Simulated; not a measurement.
# VO3Ca, PBE +U with spin-orbit coupling: a self-consistent calculation at fixed positions

Program: an electronic-structure code (development build), plane waves with its own PAW datasets. The cell is a known structure type with other elements put in, at an estimated volume, with no exact symmetry. It was generated, and needn't be a real material.

## Input

Lengths are in Å, energies in eV and positions fractional. Keys for the starting density, mixing and convergence are left out.

```yaml
crystal:
  lattice:
    - [3.9114005, 0.0, 0.0]
    - [0.0, 3.9114005, 0.0]
    - [0.0, 0.0, 3.9114005]
  atoms:
    - { symbol: V, position: [0.020190532, 0.01760124, 0.992226395] }
    - { symbol: O, position: [0.497687926, 0.016014887, 0.955995495] }
    - { symbol: O, position: [0.013462485, 0.515759951, 0.990998284] }
    - { symbol: O, position: [0.002174918, 0.978829464, 0.490922142] }
    - { symbol: Ca, position: [0.481196317, 0.485451587, 0.50989808] }
kpoints:
  mp_grid: { grid: [5, 5, 5], shift: [0.5, 0.5, 0.5] }
magnetization:
  noncollinear: true
  spin_orbit: true
scf:
  occupations: { method: fermi_dirac }
hamiltonian:
  pseudopotentials: { kind: paw_fr }
  xc: pbe
  hubbard:
    projectors: all-electron-ortho-atomic
    sites: [{ species: V, l: d, u: 4.45, j: 0.36 }]
basis:
  ecutwfc: 420
```

## Result

- Free energy: -6433.0638 eV per cell, -1286.6128 eV per atom (its zero depends on the PAW datasets)
- Energy extrapolated to zero smearing: -6433.0357 eV per cell
- Valence electrons: 41
- k-points at the start of the run: 63
- Spin: spinor wavefunctions, with every site's spin moment under 0.01 μB

Electrons near each atom are the smooth valence density's integral over a sphere (radii in Å: V 1.40, O 0.95, Ca 1.40). The spheres may overlap, only waves up to 11 Å⁻¹ are summed, and the values aren't ionic charges.

| Atom | Electrons |
|---|---|
| V 1 | 13.10 |
| O 2 | 5.71 |
| O 3 | 5.70 |
| O 4 | 5.69 |
| Ca 5 | 8.33 |

Eigenvalues of the Hubbard occupation matrices (spin and orbital together):

- V 1 3d: 0.19 0.19 0.20 0.20 0.30 0.30 0.30 0.30 0.63 0.63

Long-wave Fourier components of the smooth valence density, as the integral over the cell of the density times exp(-iG·r), in electrons:

| h k l | d, Å | Re | Im |
|---|---|---|---|
| 0 0 1 | 3.911 | 7.74 | 2.30 |
| 0 1 0 | 3.911 | 7.85 | -1.01 |
| 1 0 0 | 3.911 | 7.89 | -2.61 |
| 0 1 1 | 2.766 | 8.59 | -0.22 |
| 0 1 -1 | 2.766 | 8.19 | -1.65 |
| 1 0 1 | 2.766 | 8.74 | -1.87 |
| 1 0 -1 | 2.766 | 8.51 | 0.41 |
| 1 1 0 | 2.766 | 8.31 | 0.93 |
| 1 -1 0 | 2.766 | 8.57 | -1.17 |
| 1 1 1 | 2.258 | -8.31 | -2.69 |
| 1 1 -1 | 2.258 | -8.15 | -1.09 |
| 1 -1 1 | 2.258 | -8.10 | -0.94 |
| 1 -1 -1 | 2.258 | -8.26 | 0.62 |
| 0 0 2 | 1.956 | 17.2 | 2.31 |

A later search on this cell and these settings reached a state 131 meV per atom lower, so the state above isn't the ground state.
